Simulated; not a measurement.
# Pb4Br8, RPBE: a self-consistent calculation at fixed positions

Program: an electronic-structure code (development build), plane waves with its own PAW datasets. The cell is disordered. It was generated, and needn't be a real material.

## Input

Lengths are in Å, energies in eV and positions fractional. Keys for the starting density, mixing and convergence are left out.

```yaml
crystal:
  lattice:
    - [5.557795, 0.329872, 1.192574]
    - [0.617732, 9.712677, 1.114524]
    - [-0.054419, -0.319256, 7.082605]
  atoms:
    - { symbol: Pb, position: [0.189437, 0.824167, 0.521218] }
    - { symbol: Pb, position: [0.630791, 0.264637, 0.32412] }
    - { symbol: Pb, position: [0.616644, 0.995361, 0.640597] }
    - { symbol: Pb, position: [0.184818, 0.30205, 0.060241] }
    - { symbol: Br, position: [0.33688, 0.57006, 0.231066] }
    - { symbol: Br, position: [0.559608, 0.916858, 0.132963] }
    - { symbol: Br, position: [0.431195, 0.456617, 0.678302] }
    - { symbol: Br, position: [0.750878, 0.225616, 0.876105] }
    - { symbol: Br, position: [0.521797, 0.708096, 0.840399] }
    - { symbol: Br, position: [0.995432, 0.685297, 0.959214] }
    - { symbol: Br, position: [0.066491, 0.325936, 0.521283] }
    - { symbol: Br, position: [0.794438, 0.593725, 0.375705] }
kpoints:
  mp_grid: { grid: [3, 2, 3], shift: [0.0, 0.0, 0.5] }
magnetization:
  spin_polarized: false
scf:
  occupations: { method: fermi_dirac }
  lower_state_search: "off"
hamiltonian:
  pseudopotentials: { kind: paw }
  xc: rpbe
basis:
  ecutwfc: 420
```

## Result

- Free energy: -70002.2249 eV per cell, -5833.5187 eV per atom (its zero depends on the PAW datasets)
- Energy extrapolated to zero smearing: -70002.0818 eV per cell
- Valence electrons: 112
- k-points at the start of the run: 10
- Spin: not polarised

Electrons near each atom are the smooth valence density's integral over a sphere (radii in Å: Pb 1.40, Br 1.40). The spheres may overlap, only waves up to 11 Å⁻¹ are summed, and the values aren't ionic charges.

| Atom | Electrons |
|---|---|
| Pb 1 | 11.76 |
| Pb 2 | 11.81 |
| Pb 3 | 11.84 |
| Pb 4 | 11.76 |
| Br 5 | 5.98 |
| Br 6 | 5.98 |
| Br 7 | 6.02 |
| Br 8 | 6.04 |
| Br 9 | 5.95 |
| Br 10 | 5.95 |
| Br 11 | 6.02 |
| Br 12 | 5.98 |

Long-wave Fourier components of the smooth valence density, as the integral over the cell of the density times exp(-iG·r), in electrons:

| h k l | d, Å | Re | Im |
|---|---|---|---|
| 0 1 0 | 9.687 | -4.66 | -5.21 |
| 0 0 1 | 6.942 | -8.68 | -1.93 |
| 0 1 1 | 5.756 | -15.6 | 4.30 |
| 0 1 -1 | 5.535 | 2.36 | -15.4 |
| 1 0 0 | 5.531 | -13.6 | -0.43 |
| 1 1 0 | 5.102 | -1.07 | 11.0 |
| 0 2 0 | 4.844 | -17.8 | 12.3 |
| 1 0 1 | 4.797 | 1.14 | -4.72 |
| 1 1 1 | 4.567 | -14.1 | -0.74 |
| 1 -1 0 | 4.551 | -14.6 | 8.80 |
| 1 -1 1 | 4.073 | 3.68 | 11.2 |
| 0 2 1 | 4.052 | -9.54 | 0.51 |
| 1 0 -1 | 3.971 | 5.18 | -1.13 |
| 1 2 0 | 3.909 | 0.74 | 7.12 |

This state isn't known to be the ground state.
